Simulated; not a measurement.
# Se2SbTl, a composed functional: a self-consistent calculation at fixed positions

Program: an electronic-structure code (development build), plane waves with its own PAW datasets. The cell is a known structure type with other elements put in, at an estimated volume. It was generated, and needn't be a real material.

## Input

Lengths are in Å, energies in eV and positions fractional. Keys for the starting density, mixing and convergence are left out.

```yaml
crystal:
  lattice:
    - [2.08915, 3.618512, 0.0]
    - [-2.08915, 3.618512, 0.0]
    - [0.0, -2.412338, 7.334611]
  atoms:
    - { symbol: Se, position: [0.243, 0.243, 0.729] }
    - { symbol: Se, position: [0.757, 0.757, 0.271] }
    - { symbol: Sb, position: [0.5, 0.5, 0.5] }
    - { symbol: Tl, position: [0.0, 0.0, 0.0] }
kpoints:
  mp_grid: { grid: [5, 5, 3], shift: [0.0, 0.0, 0.5] }
magnetization:
  spin_polarized: false
scf:
  occupations: { method: fermi_dirac }
  lower_state_search: "off"
hamiltonian:
  pseudopotentials: { kind: paw }
  xc: { exchange: { slater: 0.7, rpbe: 0.3 }, correlation: pbesol }
basis:
  ecutwfc: 420
```

## Result

- Free energy: -28323.7870 eV per cell, -7080.9467 eV per atom (its zero depends on the PAW datasets)
- Energy extrapolated to zero smearing: -28323.7833 eV per cell
- Valence electrons: 60
- k-points at the start of the run: 24
- Spin: not polarised

Electrons near each atom are the smooth valence density's integral over a sphere (radii in Å: Se 1.40, Sb 1.40, Tl 1.40). The spheres may overlap, only waves up to 11 Å⁻¹ are summed, and the values aren't ionic charges.

| Atom | Electrons |
|---|---|
| Se 1 | 14.88 |
| Se 2 | 14.88 |
| Sb 3 | 12.81 |
| Tl 4 | 11.20 |

Long-wave Fourier components of the smooth valence density, as the integral over the cell of the density times exp(-iG·r), in electrons:

| h k l | d, Å | Re | Im |
|---|---|---|---|
| 0 0 1 | 7.335 | -5.83 | 0.00 |
| 0 0 2 | 3.667 | -5.10 | 0.00 |
| 0 1 0 | 3.571 | -0.79 | 0.00 |
| 1 1 -1 | 3.571 | -0.79 | 0.00 |
| 1 0 0 | 3.571 | -0.79 | 0.00 |
| 0 1 -1 | 3.437 | -5.86 | 0.00 |
| 1 1 0 | 3.437 | -5.86 | 0.00 |
| 1 0 -1 | 3.437 | -5.86 | 0.00 |
| 0 1 1 | 3.023 | 37.3 | 0.00 |
| 1 0 1 | 3.023 | 37.3 | 0.00 |
| 1 1 -2 | 3.023 | 37.3 | 0.00 |
| 0 1 -2 | 2.795 | 2.61 | 0.00 |
| 1 1 1 | 2.795 | 2.61 | 0.00 |
| 1 0 -2 | 2.795 | 2.61 | 0.00 |

This state isn't known to be the ground state.
